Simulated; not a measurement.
# O10V4Na2, PBE +U: a self-consistent calculation at fixed positions

Program: an electronic-structure code (development build), plane waves with its own PAW datasets. The cell matches entry 1521531 of the Crystallography Open Database, at 0.980 times its volume per atom.

## Input

Lengths are in Å, energies in eV and positions fractional. Keys for the starting density, mixing and convergence are left out.

```yaml
crystal:
  lattice:
    - [11.17509568, 0.0, 0.0]
    - [0.0, 3.62608392, 0.0]
    - [0.0, 0.0, 3.82411228]
  atoms:
    - { symbol: O, position: [0.9176, 0.25, 0.959] }
    - { symbol: O, position: [0.5824, 0.25, 0.959] }
    - { symbol: O, position: [0.4176, 0.75, 0.041] }
    - { symbol: O, position: [0.0824, 0.75, 0.041] }
    - { symbol: O, position: [0.094, 0.25, 0.543] }
    - { symbol: O, position: [0.406, 0.25, 0.543] }
    - { symbol: O, position: [0.594, 0.75, 0.457] }
    - { symbol: O, position: [0.906, 0.75, 0.457] }
    - { symbol: O, position: [0.25, 0.25, 0.058] }
    - { symbol: O, position: [0.75, 0.75, 0.942] }
    - { symbol: V, position: [0.094, 0.25, 0.0942], spin: 2.0 }
    - { symbol: V, position: [0.406, 0.25, 0.0942], spin: -2.0 }
    - { symbol: V, position: [0.594, 0.75, 0.9058], spin: 2.0 }
    - { symbol: V, position: [0.906, 0.75, 0.9058], spin: -2.0 }
    - { symbol: Na, position: [0.75, 0.25, 0.409] }
    - { symbol: Na, position: [0.25, 0.75, 0.591] }
kpoints:
  mp_grid: { grid: [2, 5, 5], shift: [0.5, 0.5, 0.0] }
magnetization:
  spin_polarized: true
scf:
  occupations: { method: fermi_dirac }
hamiltonian:
  pseudopotentials: { kind: paw }
  xc: pbe
  hubbard:
    projectors: all-electron-ortho-atomic
    sites: [{ species: V, l: d, u: 2.01, j: 0.58 }]
basis:
  ecutwfc: 420
```

## Result

- Free energy: -20300.4004 eV per cell, -1268.7750 eV per atom (its zero depends on the PAW datasets)
- Energy extrapolated to zero smearing: -20300.3518 eV per cell
- Valence electrons: 130
- k-points at the start of the run: 9
- Spin: collinear
- Total spin moment of the cell: about -1.9 μB

Electrons near each atom are the smooth valence density's integral over a sphere (radii in Å: O 0.95, V 1.40, Na 1.40). The spheres may overlap, only waves up to 11 Å⁻¹ are summed, and the values aren't ionic charges. The spin moments are the program's own, from other spheres that don't overlap.

| Atom | Electrons | Spin moment, μB |
|---|---|---|
| O 1 | 5.84 | 0.00 |
| O 2 | 5.84 | 0.00 |
| O 3 | 5.84 | 0.00 |
| O 4 | 5.84 | 0.00 |
| O 5 | 5.72 | 0.04 |
| O 6 | 5.72 | 0.04 |
| O 7 | 5.72 | 0.04 |
| O 8 | 5.72 | 0.04 |
| O 9 | 5.85 | 0.06 |
| O 10 | 5.85 | 0.06 |
| V 11 | 14.35 | -0.38 |
| V 12 | 14.35 | -0.38 |
| V 13 | 14.35 | -0.38 |
| V 14 | 14.35 | -0.38 |
| Na 15 | 8.36 | 0.00 |
| Na 16 | 8.36 | 0.00 |

Long-wave Fourier components of the smooth valence density, as its integral over the cell times exp(-iG·r), in electrons:

| h k l | d, Å | Re | Im |
|---|---|---|---|
| 2 0 0 | 5.588 | 9.42 | 0.00 |
| 0 0 1 | 3.824 | 28.4 | 0.00 |
| 1 0 1 | 3.618 | -6.80 | 0.00 |
| 1 0 -1 | 3.618 | 6.80 | 0.00 |
| 1 1 0 | 3.449 | -16.7 | 0.00 |
| 1 -1 0 | 3.449 | 16.7 | 0.00 |
| 2 0 1 | 3.156 | 15.7 | 0.00 |
| 2 0 -1 | 3.156 | 15.7 | 0.00 |
| 4 0 0 | 2.794 | -21.1 | 0.00 |
| 3 0 1 | 2.668 | -20.3 | 0.00 |
| 3 0 -1 | 2.668 | 20.3 | 0.00 |
| 0 1 1 | 2.631 | -17.9 | 0.00 |
| 0 1 -1 | 2.631 | 17.9 | 0.00 |
| 3 1 0 | 2.598 | -32.5 | 0.00 |

This state isn't known to be the ground state.
